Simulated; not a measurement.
# Ag2InLi, r2SCAN0: a self-consistent calculation at fixed positions

Program: an electronic-structure code (development build), plane waves with its own PAW datasets. The cell is strained, with displaced atoms. It was generated, and needn't be a real material.

## Input

Lengths are in Å, energies in eV and positions fractional. Keys for the starting density, mixing and convergence are left out.

```yaml
crystal:
  lattice:
    - [0.010551, 3.297455, 3.300515]
    - [3.293472, 0.015507, 3.295559]
    - [3.288273, 3.2873, 0.020707]
  atoms:
    - { symbol: Ag, position: [0.215845, 0.2922, 0.255877] }
    - { symbol: Ag, position: [0.733549, 0.759404, 0.725236] }
    - { symbol: In, position: [0.951875, 0.015866, 0.031413] }
    - { symbol: Li, position: [0.429249, 0.462707, 0.590116] }
kpoints:
  mp_grid: { grid: [3, 3, 3], shift: [0, 0, 0] }
magnetization:
  spin_polarized: false
scf:
  occupations: { method: fermi_dirac }
hamiltonian:
  pseudopotentials: { kind: paw }
  xc: r2scan0
basis:
  ecutwfc: 500
```

## Result

The hybrid ran on the mesh above. Its free energy and density were then corrected to a 5×5×5 mesh, by adding the change that an r2SCAN run showed between the two meshes.

- Free energy: -21024.1060 eV per cell, -5256.0265 eV per atom (its zero depends on the PAW datasets)
- Valence electrons: 54
- k-points at the start of the run: 14
- Spin: not polarised

Electrons near each atom are the smooth valence density's integral over a sphere (radii in Å: Ag 1.40, In 1.40, Li 1.40). The spheres may overlap, only waves up to 11 Å⁻¹ are summed, and the values aren't ionic charges.

| Atom | Electrons |
|---|---|
| Ag 1 | 18.14 |
| Ag 2 | 18.15 |
| In 3 | 11.57 |
| Li 4 | 2.81 |

Long-wave Fourier components of the smooth valence density, as the integral over the cell of the density times exp(-iG·r), in electrons:

| h k l | d, Å | Re | Im |
|---|---|---|---|
| 1 1 1 | 3.812 | 11.1 | 0.04 |
| 1 0 0 | 3.796 | 8.32 | 2.03 |
| 0 1 0 | 3.788 | 3.95 | -0.91 |
| 0 0 1 | 3.780 | 4.27 | -0.79 |
| 1 1 0 | 3.288 | -17.4 | 3.00 |
| 0 1 1 | 3.286 | -16.6 | -0.34 |
| 1 0 1 | 3.284 | -16.2 | -5.23 |
| 2 1 1 | 2.333 | 26.5 | 6.87 |
| 1 2 1 | 2.329 | 26.7 | -2.07 |
| 1 1 2 | 2.325 | 26.5 | 0.46 |
| 1 -1 0 | 2.321 | 25.6 | 8.83 |
| 1 0 -1 | 2.318 | 25.6 | 6.06 |
| 0 1 -1 | 2.315 | 26.3 | -2.70 |
| 2 2 1 | 1.989 | 0.42 | -0.24 |

This state isn't known to be the ground state.
